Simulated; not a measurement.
# Te6Ga6, a composed functional: a self-consistent calculation at fixed positions

Program: an electronic-structure code (development build), plane waves with its own PAW datasets. The cell is a slab in vacuum. It was generated, and needn't be a real material.

## Input

Lengths are in Å, energies in eV and positions fractional. Keys for the starting density, mixing and convergence are left out.

```yaml
crystal:
  lattice:
    - [4.057086, 0.0, 0.0]
    - [0.093331, -10.436957, 0.0]
    - [0.0, 0.0, 24.0652877]
  atoms:
    - { symbol: Te, position: [0.214906, 0.080815, 0.50212629] }
    - { symbol: Te, position: [0.147066, 0.673435, 0.55920155] }
    - { symbol: Te, position: [0.698366, 0.351313, 0.64081234] }
    - { symbol: Te, position: [0.721732, 0.392876, 0.42032083] }
    - { symbol: Ga, position: [0.676811, 0.183179, 0.36299728] }
    - { symbol: Ga, position: [0.2065, 0.811302, 0.35320583] }
    - { symbol: Ga, position: [0.163526, 0.319055, 0.49852162] }
    - { symbol: Ga, position: [0.103651, 0.430347, 0.58785083] }
    - { symbol: Te, position: [0.71513, 0.975248, 0.64679417] }
    - { symbol: Te, position: [0.684756, 0.775596, 0.42035535] }
    - { symbol: Ga, position: [0.682936, 0.013279, 0.43890026] }
    - { symbol: Ga, position: [0.63576, 0.756115, 0.62999099] }
kpoints:
  mp_grid: { grid: [5, 2, 1], shift: [0.5, 0.0, 0.0] }
magnetization:
  spin_polarized: false
scf:
  occupations: { method: cold, width: 0.0197 }
  lower_state_search: "off"
hamiltonian:
  pseudopotentials: { kind: paw }
  xc: { exchange: r2scan, correlation: pbesol }
efield:
  axis: 3
  dipole_correction: true
  amplitude: -0.012
basis:
  ecutwfc: 500
```

## Result

- Free energy: -64796.6666 eV per cell, -5399.7222 eV per atom (its zero depends on the PAW datasets)
- Energy extrapolated to zero smearing: -64796.6661 eV per cell
- Valence electrons: 174
- k-points at the start of the run: 6
- Spin: not polarised

Electrons near each atom are the smooth valence density's integral over a sphere (radii in Å: Te 1.40, Ga 1.40). The spheres may overlap, only waves up to 11 Å⁻¹ are summed, and the values aren't ionic charges.

| Atom | Electrons |
|---|---|
| Te 1 | 14.22 |
| Te 2 | 14.08 |
| Te 3 | 14.24 |
| Te 4 | 14.16 |
| Ga 5 | 11.76 |
| Ga 6 | 11.82 |
| Ga 7 | 12.01 |
| Ga 8 | 12.29 |
| Te 9 | 14.06 |
| Te 10 | 14.26 |
| Ga 11 | 12.13 |
| Ga 12 | 11.93 |

Long-wave Fourier components of the smooth valence density, as the integral over the cell of the density times exp(-iG·r), in electrons:

| h k l | d, Å | Re | Im |
|---|---|---|---|
| 0 0 1 | 24.065 | -139 | 6.83 |
| 0 0 2 | 12.033 | 57.3 | -5.09 |
| 0 1 0 | 10.437 | 8.97 | -3.32 |
| 0 1 1 | 9.575 | -5.54 | -5.54 |
| 0 1 -1 | 9.575 | -4.15 | 15.6 |
| 0 0 3 | 8.022 | 18.4 | -5.71 |
| 0 1 2 | 7.884 | 0.44 | 8.88 |
| 0 1 -2 | 7.884 | -6.02 | -27.2 |
| 0 1 3 | 6.360 | -2.17 | -6.70 |
| 0 1 -3 | 6.360 | 11.4 | 34.1 |
| 0 0 4 | 6.016 | -48.3 | 17.6 |
| 0 2 0 | 5.218 | -16.9 | 27.6 |
| 0 1 4 | 5.212 | 12.3 | 0.47 |
| 0 1 -4 | 5.212 | -4.67 | -34.2 |

This state isn't known to be the ground state.
